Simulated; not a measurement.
# Cd4Mg4, a composed functional: a self-consistent calculation at fixed positions

Program: an electronic-structure code (development build), plane waves with its own PAW datasets. The cell is a known structure type with other elements put in, at an estimated volume, with no exact symmetry. It was generated, and needn't be a real material.

## Input

Lengths are in Å, energies in eV and positions fractional. Keys for the starting density, mixing and convergence are left out.

```yaml
crystal:
  lattice:
    - [5.09016995, 3.2907943, 0.00799979]
    - [-5.08991122, 3.29039471, -0.00342748]
    - [0.00602382, 0.00373816, 5.37854805]
  atoms:
    - { symbol: Cd, position: [0.6262, 0.367244, 0.199607] }
    - { symbol: Cd, position: [0.122949, 0.866496, 0.186525] }
    - { symbol: Cd, position: [0.870888, 0.110947, 0.830539] }
    - { symbol: Cd, position: [0.372193, 0.623829, 0.835965] }
    - { symbol: Mg, position: [0.341266, 0.109387, 0.681235] }
    - { symbol: Mg, position: [0.860258, 0.638922, 0.695952] }
    - { symbol: Mg, position: [0.116029, 0.376414, 0.32156] }
    - { symbol: Mg, position: [0.614848, 0.86271, 0.302601] }
kpoints:
  mp_grid: { grid: [3, 3, 4], shift: [0.5, 0.5, 0.0] }
magnetization:
  spin_polarized: false
scf:
  occupations: { method: fermi_dirac }
  lower_state_search: "off"
hamiltonian:
  pseudopotentials: { kind: paw }
  xc:
    exchange: { pbe: { weight: 1.0, kappa: 0.738, mu: 0.1713 } }
    correlation: pbesol
basis:
  ecutwfc: 420
```

## Result

- Free energy: -40569.8966 eV per cell, -5071.2371 eV per atom (its zero depends on the PAW datasets)
- Energy extrapolated to zero smearing: -40569.8551 eV per cell
- Valence electrons: 120
- k-points at the start of the run: 19
- Spin: not polarised

Electrons near each atom are the smooth valence density's integral over a sphere (radii in Å: Cd 1.40, Mg 1.40). The spheres may overlap, only waves up to 11 Å⁻¹ are summed, and the values aren't ionic charges.

| Atom | Electrons |
|---|---|
| Cd 1 | 18.75 |
| Cd 2 | 18.77 |
| Cd 3 | 18.76 |
| Cd 4 | 18.76 |
| Mg 5 | 8.83 |
| Mg 6 | 8.84 |
| Mg 7 | 8.83 |
| Mg 8 | 8.84 |

Long-wave Fourier components of the smooth valence density, as its integral over the cell times exp(-iG·r), in electrons:

| h k l | d, Å | Re | Im |
|---|---|---|---|
| 1 0 0 | 5.527 | 0.95 | -0.31 |
| 0 1 0 | 5.527 | 1.49 | 2.78 |
| 0 0 1 | 5.378 | 16.5 | -2.40 |
| 1 -1 0 | 5.090 | 1.30 | 0.19 |
| 1 0 1 | 3.859 | 0.79 | 1.67 |
| 0 1 -1 | 3.855 | 2.16 | -0.03 |
| 0 1 1 | 3.854 | -0.60 | 4.46 |
| 1 0 -1 | 3.850 | -0.71 | -1.09 |
| 1 -1 1 | 3.701 | -27.3 | 9.01 |
| 1 -1 -1 | 3.693 | 25.7 | -0.10 |
| 1 1 0 | 3.291 | 28.1 | -0.15 |
| 2 -1 0 | 3.016 | 0.38 | 0.23 |
| 1 -2 0 | 3.016 | 1.42 | -1.03 |
| 1 1 1 | 2.809 | 32.3 | 1.08 |

This state isn't known to be the ground state.
